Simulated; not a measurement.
# PHfZn, r2SCAN: a self-consistent calculation at fixed positions

Program: an electronic-structure code (development build), plane waves with its own PAW datasets. The cell is a known structure type with other elements put in, then strained and with its atoms displaced. It was generated, and needn't be a real material.

## Input

Lengths are in Å, energies in eV and positions fractional. Keys for the starting density, mixing and convergence are left out.

```yaml
crystal:
  lattice:
    - [-0.02701, 3.062856, 3.002199]
    - [2.930543, -0.009829, 2.985018]
    - [2.899232, 3.014364, 0.021482]
  atoms:
    - { symbol: P, position: [0.516984, 0.47272, 0.522261] }
    - { symbol: Hf, position: [0.002417, 0.98157, 0.995638] }
    - { symbol: Zn, position: [0.286071, 0.234177, 0.193517] }
kpoints:
  mp_grid: { grid: [5, 5, 5], shift: [0.0, 0.5, 0.5] }
magnetization:
  spin_polarized: false
scf:
  occupations: { method: fermi_dirac, width: 0.0327 }
  lower_state_search: "off"
hamiltonian:
  pseudopotentials: { kind: paw }
  xc: r2scan
basis:
  ecutwfc: 500
```

## Result

- Free energy: -19816.9083 eV per cell, -6605.6361 eV per atom (its zero depends on the PAW datasets)
- Energy extrapolated to zero smearing: -19816.9048 eV per cell
- Valence electrons: 43
- k-points at the start of the run: 63
- Spin: not polarised

Electrons near each atom are the smooth valence density's integral over a sphere (radii in Å: P 1.39, Hf 1.40, Zn 1.40). The spheres may overlap, only waves up to 11 Å⁻¹ are summed, and the values aren't ionic charges.

| Atom | Electrons |
|---|---|
| P 1 | 4.59 |
| Hf 2 | 24.02 |
| Zn 3 | 11.99 |

Long-wave Fourier components of the smooth valence density, as its integral over the cell times exp(-iG·r), in electrons:

| h k l | d, Å | Re | Im |
|---|---|---|---|
| 1 0 0 | 3.481 | 14.6 | -8.90 |
| 0 1 0 | 3.455 | 17.4 | -7.26 |
| 1 1 1 | 3.439 | 14.3 | 11.4 |
| 0 0 1 | 3.407 | 19.6 | -7.60 |
| 1 0 1 | 3.043 | 10.8 | -1.32 |
| 1 1 0 | 2.983 | 10.6 | 2.93 |
| 0 1 1 | 2.928 | 11.0 | -1.18 |
| 2 1 1 | 2.144 | 20.2 | 1.40 |
| 1 -1 0 | 2.131 | 19.7 | -3.97 |
| 0 1 -1 | 2.116 | 19.8 | -0.39 |
| 1 2 1 | 2.091 | 19.0 | 5.24 |
| 1 1 2 | 2.090 | 18.5 | 5.50 |
| 1 0 -1 | 2.088 | 18.7 | -4.13 |
| 2 0 1 | 1.841 | 11.4 | 5.77 |

This state isn't known to be the ground state.
